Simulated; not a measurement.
# Mn3O8Ca2, r2SCAN +U: a self-consistent calculation at fixed positions

Program: an electronic-structure code (development build), plane waves with its own PAW datasets. The cell is strained, with displaced atoms. It was generated, and needn't be a real material.

## Input

Lengths are in Å, energies in eV and positions fractional. Keys for the starting density, mixing and convergence are left out.

```yaml
crystal:
  lattice:
    - [-0.098998, 5.694491, 0.076581]
    - [5.677827, -2.940424, -0.126663]
    - [1.779766, -0.089115, -4.720794]
  atoms:
    - { symbol: Mn, position: [0.259904, 0.006094, 0.994266] }
    - { symbol: Mn, position: [0.732086, 0.98764, 0.011129] }
    - { symbol: O, position: [0.613514, 0.179994, 0.037178] }
    - { symbol: O, position: [0.390068, 0.79049, 0.981089] }
    - { symbol: Ca, position: [0.713834, 0.439903, 0.354577] }
    - { symbol: Ca, position: [0.239073, 0.531759, 0.686227] }
    - { symbol: Mn, position: [0.015814, 0.021124, 0.486595] }
    - { symbol: O, position: [0.30729, 0.202486, 0.600554] }
    - { symbol: O, position: [0.131189, 0.803055, 0.401054] }
    - { symbol: O, position: [0.700785, 0.806753, 0.381779] }
    - { symbol: O, position: [0.874261, 0.180454, 0.605802] }
    - { symbol: O, position: [0.090017, 0.214444, 0.083807] }
    - { symbol: O, position: [0.924176, 0.810958, 0.906446] }
kpoints:
  mp_grid: { grid: [4, 4, 4], shift: [0.0, 0.0, 0.0] }
magnetization:
  spin_polarized: false
scf:
  occupations: { method: gaussian, width: 0.0417 }
  lower_state_search: "off"
hamiltonian:
  pseudopotentials: { kind: paw }
  xc: r2scan
  hubbard:
    projectors: all-electron-ortho-atomic
    sites: [{ species: Mn, l: d, u_eff: 3.41 }]
basis:
  ecutwfc: 500
```

## Result

- Free energy: -19898.4321 eV per cell, -1530.6486 eV per atom (its zero depends on the PAW datasets)
- Energy extrapolated to zero smearing: -19898.4302 eV per cell
- Valence electrons: 113
- k-points at the start of the run: 36
- Spin: not polarised

Electrons near each atom are the smooth valence density's integral over a sphere (radii in Å: Mn 1.40, O 0.95, Ca 1.40). The spheres may overlap, only waves up to 11 Å⁻¹ are summed, and the values aren't ionic charges.

| Atom | Electrons |
|---|---|
| Mn 1 | 15.88 |
| Mn 2 | 16.50 |
| O 3 | 5.81 |
| O 4 | 5.73 |
| Ca 5 | 8.56 |
| Ca 6 | 8.67 |
| Mn 7 | 16.31 |
| O 8 | 5.85 |
| O 9 | 5.73 |
| O 10 | 5.78 |
| O 11 | 5.78 |
| O 12 | 5.76 |
| O 13 | 5.74 |

Eigenvalues of the Hubbard occupation matrices (for one spin):

- Mn 1 3d: 0.16 0.30 0.35 0.81 0.97
- Mn 2 3d: 0.25 0.34 0.42 0.58 0.98
- Mn 7 3d: 0.19 0.30 0.38 0.75 0.98

Long-wave Fourier components of the smooth valence density, as its integral over the cell times exp(-iG·r), in electrons:

| h k l | d, Å | Re | Im |
|---|---|---|---|
| 0 1 0 | 5.234 | 38.2 | -2.28 |
| 1 -1 0 | 5.047 | 11.5 | 1.84 |
| 1 0 0 | 4.954 | 14.4 | -1.97 |
| 0 0 1 | 4.691 | 7.78 | -1.12 |
| 0 1 1 | 4.383 | 21.2 | 0.88 |
| 1 -1 -1 | 3.839 | -7.21 | 3.38 |
| 1 0 1 | 3.697 | -3.25 | 1.38 |
| 1 0 -1 | 3.175 | -25.7 | -1.63 |
| 1 -1 1 | 3.138 | -22.0 | 1.46 |
| 1 -2 -1 | 3.023 | -22.2 | -3.75 |
| 1 -2 0 | 3.005 | 12.2 | 2.09 |
| 0 1 -1 | 2.990 | 14.1 | 4.67 |
| 1 1 0 | 2.946 | 11.3 | -0.28 |
| 1 1 1 | 2.914 | -22.2 | 0.75 |

This state isn't known to be the ground state.
